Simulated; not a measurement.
# Hg3Sr3O6N, PBE: a self-consistent calculation at fixed positions

Program: an electronic-structure code (development build), plane waves with its own PAW datasets. The cell is a crystal's, with a point defect. It was generated, and needn't be a real material.

## Input

Lengths are in Å, energies in eV and positions fractional. Keys for the starting density, mixing and convergence are left out.

```yaml
crystal:
  lattice:
    - [3.961055, 0.012715, 0.004452]
    - [-1.969516, 3.452449, -0.001997]
    - [0.022059, 0.001311, 19.622741]
  atoms:
    - { symbol: Hg, position: [0.379918, 0.991777, 0.665001] }
    - { symbol: Hg, position: [0.994032, 0.376161, 0.336311] }
    - { symbol: Hg, position: [0.63127, 0.59733, 0.009617] }
    - { symbol: Sr, position: [0.421789, 0.007545, 0.162779] }
    - { symbol: Sr, position: [0.010013, 0.378273, 0.82685] }
    - { symbol: Sr, position: [0.657188, 0.615573, 0.501495] }
    - { symbol: O, position: [0.623194, 0.630212, 0.110573] }
    - { symbol: O, position: [0.387732, 0.028923, 0.767511] }
    - { symbol: O, position: [0.990952, 0.35978, 0.433687] }
    - { symbol: O, position: [0.615409, 0.623781, 0.894914] }
    - { symbol: O, position: [0.006019, 0.386072, 0.240896] }
    - { symbol: O, position: [0.367239, 0.00092, 0.561423] }
    - { symbol: "N", position: [0.021871, 0.399542, 0.615354] }
kpoints:
  mp_grid: { grid: [5, 5, 1], shift: [0.5, 0.5, 0.0] }
magnetization:
  spin_polarized: false
scf:
  occupations: { method: fermi_dirac }
  lower_state_search: "off"
hamiltonian:
  pseudopotentials: { kind: paw }
  xc: pbe
basis:
  ecutwfc: 420
```

## Result

- Free energy: -55860.0516 eV per cell, -4296.9270 eV per atom (its zero depends on the PAW datasets)
- Energy extrapolated to zero smearing: -55859.9780 eV per cell
- Valence electrons: 131
- k-points at the start of the run: 13
- Spin: not polarised

Electrons near each atom are the smooth valence density's integral over a sphere (radii in Å: Hg 1.40, Sr 1.40, O 0.95, N 1.02). The spheres may overlap, only waves up to 11 Å⁻¹ are summed, and the values aren't ionic charges.

| Atom | Electrons |
|---|---|
| Hg 1 | 18.73 |
| Hg 2 | 19.05 |
| Hg 3 | 18.60 |
| Sr 4 | 8.11 |
| Sr 5 | 8.05 |
| Sr 6 | 8.06 |
| O 7 | 5.65 |
| O 8 | 5.60 |
| O 9 | 5.66 |
| O 10 | 5.48 |
| O 11 | 5.67 |
| O 12 | 5.53 |
| N 13 | 4.33 |

Long-wave Fourier components of the smooth valence density, as its integral over the cell times exp(-iG·r), in electrons:

| h k l | d, Å | Re | Im |
|---|---|---|---|
| 0 0 1 | 19.623 | -5.11 | 2.23 |
| 0 0 2 | 9.811 | 0.20 | -6.83 |
| 0 0 3 | 6.541 | 19.3 | -0.81 |
| 0 0 4 | 4.906 | -5.83 | -6.05 |
| 0 0 5 | 3.925 | 3.53 | -4.05 |
| 0 1 0 | 3.459 | -17.0 | -4.58 |
| 1 0 0 | 3.447 | -8.65 | 2.36 |
| 1 -1 0 | 3.428 | -16.3 | -0.11 |
| 0 1 1 | 3.406 | -19.9 | 39.5 |
| 0 1 -1 | 3.406 | -4.95 | -4.98 |
| 1 0 1 | 3.396 | -6.06 | -3.51 |
| 1 0 -1 | 3.394 | -30.2 | 37.0 |
| 1 -1 1 | 3.378 | 47.0 | -4.70 |
| 1 -1 -1 | 3.376 | 11.9 | -1.50 |

This state isn't known to be the ground state.
